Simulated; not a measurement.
# In2Si2O7, BLYP: a self-consistent calculation at fixed positions

Program: an electronic-structure code (development build), plane waves with its own PAW datasets. The cell is strained, with displaced atoms. It was generated, and needn't be a real material.

## Input

Lengths are in Å, energies in eV and positions fractional. Keys for the starting density, mixing and convergence are left out.

```yaml
crystal:
  lattice:
    - [3.440812, 4.472247, 0.064076]
    - [3.242152, -4.319258, -0.056872]
    - [1.058114, -0.04015, -4.570425]
  atoms:
    - { symbol: In, position: [0.304355, 0.686954, 0.005026] }
    - { symbol: In, position: [0.695133, 0.306122, 0.004118] }
    - { symbol: Si, position: [0.221498, 0.222894, 0.589946] }
    - { symbol: Si, position: [0.776047, 0.77385, 0.412884] }
    - { symbol: O, position: [0.005403, 0.001903, 0.49944] }
    - { symbol: O, position: [0.389224, 0.386918, 0.27865] }
    - { symbol: O, position: [0.613634, 0.61083, 0.719864] }
    - { symbol: O, position: [0.393648, 0.079413, 0.777383] }
    - { symbol: O, position: [0.92613, 0.611454, 0.219353] }
    - { symbol: O, position: [0.609802, 0.916462, 0.218051] }
    - { symbol: O, position: [0.073034, 0.384989, 0.784348] }
kpoints:
  mp_grid: { grid: [4, 4, 4], shift: [0.0, 0.0, 0.0] }
magnetization:
  spin_polarized: false
scf:
  occupations: { method: fermi_dirac }
  lower_state_search: "off"
hamiltonian:
  pseudopotentials: { kind: paw }
  xc: blyp
basis:
  ecutwfc: 420
```

## Result

- Free energy: -16499.3100 eV per cell, -1499.9373 eV per atom (its zero depends on the PAW datasets)
- Energy extrapolated to zero smearing: -16499.3100 eV per cell
- Valence electrons: 76
- k-points at the start of the run: 36
- Spin: not polarised

Electrons near each atom are the smooth valence density's integral over a sphere (radii in Å: In 1.40, Si 1.40, O 0.95). The spheres may overlap, only waves up to 11 Å⁻¹ are summed, and the values aren't ionic charges.

| Atom | Electrons |
|---|---|
| In 1 | 11.53 |
| In 2 | 11.53 |
| Si 3 | 7.07 |
| Si 4 | 6.96 |
| O 5 | 5.98 |
| O 6 | 5.89 |
| O 7 | 5.90 |
| O 8 | 5.84 |
| O 9 | 5.82 |
| O 10 | 5.85 |
| O 11 | 5.82 |

Long-wave Fourier components of the smooth valence density, as its integral over the cell times exp(-iG·r), in electrons:

| h k l | d, Å | Re | Im |
|---|---|---|---|
| 1 0 0 | 5.359 | -7.78 | 0.00 |
| 0 1 0 | 5.106 | -8.37 | -0.25 |
| 0 0 1 | 4.570 | 12.9 | -0.54 |
| 1 -1 0 | 4.391 | -2.58 | 0.11 |
| 1 0 1 | 3.809 | -3.92 | 0.30 |
| 0 1 1 | 3.788 | -3.92 | 0.21 |
| 1 1 0 | 3.253 | 1.38 | -0.06 |
| 1 0 -1 | 3.220 | -13.7 | 0.04 |
| 1 -1 -1 | 3.211 | -21.7 | 0.42 |
| 1 -1 1 | 3.123 | -20.9 | 0.81 |
| 0 1 -1 | 3.119 | -14.8 | -0.39 |
| 1 1 1 | 2.987 | 20.9 | 0.17 |
| 2 -1 0 | 2.722 | 8.10 | -0.22 |
| 2 0 0 | 2.679 | 0.71 | -0.39 |

This state isn't known to be the ground state.
